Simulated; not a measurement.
# CeW2, PBE +U with spin-orbit coupling: a self-consistent calculation at fixed positions

Program: an electronic-structure code (development build), plane waves with its own PAW datasets. The cell is a known structure type with other elements put in, at an estimated volume. It was generated, and needn't be a real material.

## Input

Lengths are in Å, energies in eV and positions fractional. Keys for the starting density, mixing and convergence are left out.

```yaml
crystal:
  lattice:
    - [0.0, 3.187294, 3.187294]
    - [3.187294, 0.0, 3.187294]
    - [3.187294, 3.187294, 0.0]
  atoms:
    - { symbol: Ce, position: [0.0, 0.0, 0.0] }
    - { symbol: W, position: [0.25, 0.25, 0.25] }
    - { symbol: W, position: [0.75, 0.75, 0.75] }
kpoints:
  mp_grid: { grid: [5, 5, 5], shift: [0.0, 0.0, 0.0] }
magnetization:
  noncollinear: true
  spin_orbit: true
scf:
  occupations: { method: fermi_dirac, width: 0.1407 }
hamiltonian:
  pseudopotentials: { kind: paw_fr }
  xc: pbe
  hubbard:
    projectors: all-electron-ortho-atomic
    sites: [{ species: W, l: d, u: 4.11, j: 0.5 }]
basis:
  ecutwfc: 420
```

## Result

- Free energy: -27386.5721 eV per cell, -9128.8574 eV per atom (its zero depends on the PAW datasets)
- Energy extrapolated to zero smearing: -27386.4355 eV per cell
- Valence electrons: 40
- k-points at the start of the run: 10
- Spin: spinor wavefunctions, with every site's spin moment under 0.01 μB

Electrons near each atom are the smooth valence density's integral over a sphere (radii in Å: Ce 1.40, W 1.40). The spheres may overlap, only waves up to 11 Å⁻¹ are summed, and the values aren't ionic charges.

| Atom | Electrons |
|---|---|
| Ce 1 | 10.14 |
| W 2 | 12.44 |
| W 3 | 12.44 |

Eigenvalues of the Hubbard occupation matrices (spin and orbital together):

- W 2 5d: 0.28 0.28 0.37 0.37 0.37 0.37 0.69 0.69 0.69 0.69
- W 3 5d: 0.28 0.28 0.37 0.37 0.37 0.37 0.69 0.69 0.69 0.69

Long-wave Fourier components of the smooth valence density, as its integral over the cell times exp(-iG·r), in electrons:

| h k l | d, Å | Re | Im |
|---|---|---|---|
| 0 0 1 | 3.680 | 6.21 | 0.00 |
| 0 1 0 | 3.680 | 6.21 | 0.00 |
| 1 0 0 | 3.680 | 6.21 | 0.00 |
| 1 1 1 | 3.680 | 6.21 | 0.00 |
| 0 1 1 | 3.187 | -10.5 | 0.00 |
| 1 0 1 | 3.187 | -10.5 | 0.00 |
| 1 1 0 | 3.187 | -10.5 | 0.00 |
| 0 1 -1 | 2.254 | 12.1 | 0.00 |
| 1 0 -1 | 2.254 | 12.1 | 0.00 |
| 1 1 2 | 2.254 | 12.1 | 0.00 |
| 1 2 1 | 2.254 | 12.1 | 0.00 |
| 1 -1 0 | 2.254 | 12.1 | 0.00 |
| 2 1 1 | 2.254 | 12.1 | 0.00 |
| 0 1 2 | 1.922 | 1.03 | 0.00 |

A later search on this cell and these settings reached a state 252 meV per atom lower, so the state above isn't the ground state. An open f shell has many self-consistent states, and a run often ends in a higher one.
